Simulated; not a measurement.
# Mn2Sb2F4Br2, PBE: a self-consistent calculation at fixed positions

Program: an electronic-structure code (development build), plane waves with its own PAW datasets. The cell is a known structure type with other elements put in, at an estimated volume. It was generated, and needn't be a real material.

## Input

Lengths are in Å, energies in eV and positions fractional. Keys for the starting density, mixing and convergence are left out.

```yaml
crystal:
  lattice:
    - [0.0, 3.639418, 0.0]
    - [5.986625, -1.819709, 0.0]
    - [0.158093, 0.0, -9.057237]
  atoms:
    - { symbol: Mn, position: [0.0, 0.0, 0.5] }
    - { symbol: Sb, position: [0.291, 0.582, 0.8094] }
    - { symbol: Sb, position: [0.709, 0.418, 0.1906] }
    - { symbol: F, position: [0.924, 0.848, 0.757] }
    - { symbol: F, position: [0.076, 0.152, 0.243] }
    - { symbol: Br, position: [0.366, 0.732, 0.4299] }
    - { symbol: Br, position: [0.634, 0.268, 0.5701] }
    - { symbol: F, position: [0.36, 0.72, 0.04884] }
    - { symbol: F, position: [0.64, 0.28, 0.95116] }
    - { symbol: Mn, position: [0.0, 0.0, 0.0] }
kpoints:
  mp_grid: { grid: [5, 3, 2], shift: [0.5, 0.5, 0.0] }
magnetization:
  spin_polarized: false
scf:
  occupations: { method: fermi_dirac, width: 0.0767 }
  lower_state_search: "off"
hamiltonian:
  pseudopotentials: { kind: paw }
  xc: pbe
basis:
  ecutwfc: 420
```

## Result

- Free energy: -29558.9368 eV per cell, -2955.8937 eV per atom (its zero depends on the PAW datasets)
- Energy extrapolated to zero smearing: -29558.7405 eV per cell
- Valence electrons: 102
- k-points at the start of the run: 16
- Spin: not polarised

Electrons near each atom are the smooth valence density's integral over a sphere (radii in Å: Mn 1.40, Sb 1.40, F 0.96, Br 1.40). The spheres may overlap, only waves up to 11 Å⁻¹ are summed, and the values aren't ionic charges.

| Atom | Electrons |
|---|---|
| Mn 1 | 14.18 |
| Sb 2 | 12.69 |
| Sb 3 | 12.69 |
| F 4 | 6.62 |
| F 5 | 6.62 |
| Br 6 | 6.09 |
| Br 7 | 6.09 |
| F 8 | 6.61 |
| F 9 | 6.61 |
| Mn 10 | 13.70 |

Long-wave Fourier components of the smooth valence density, as its integral over the cell times exp(-iG·r), in electrons:

| h k l | d, Å | Re | Im |
|---|---|---|---|
| 0 0 1 | 9.057 | 12.2 | 0.00 |
| 0 1 0 | 5.986 | 8.70 | 0.00 |
| 0 1 1 | 5.034 | -21.7 | 0.00 |
| 0 1 -1 | 4.954 | 4.62 | 0.00 |
| 0 0 2 | 4.529 | 12.0 | 0.00 |
| 0 1 2 | 3.642 | 19.9 | 0.00 |
| 0 1 -2 | 3.582 | 32.8 | 0.00 |
| 1 0 0 | 3.482 | 15.6 | 0.00 |
| 1 -1 0 | 3.482 | 15.6 | 0.00 |
| 1 0 1 | 3.256 | 2.60 | 0.00 |
| 1 -1 -1 | 3.256 | 2.60 | 0.00 |
| 1 0 -1 | 3.245 | -11.0 | 0.00 |
| 1 -1 1 | 3.245 | -11.0 | 0.00 |
| 0 0 3 | 3.019 | -12.3 | 0.00 |

This state isn't known to be the ground state.
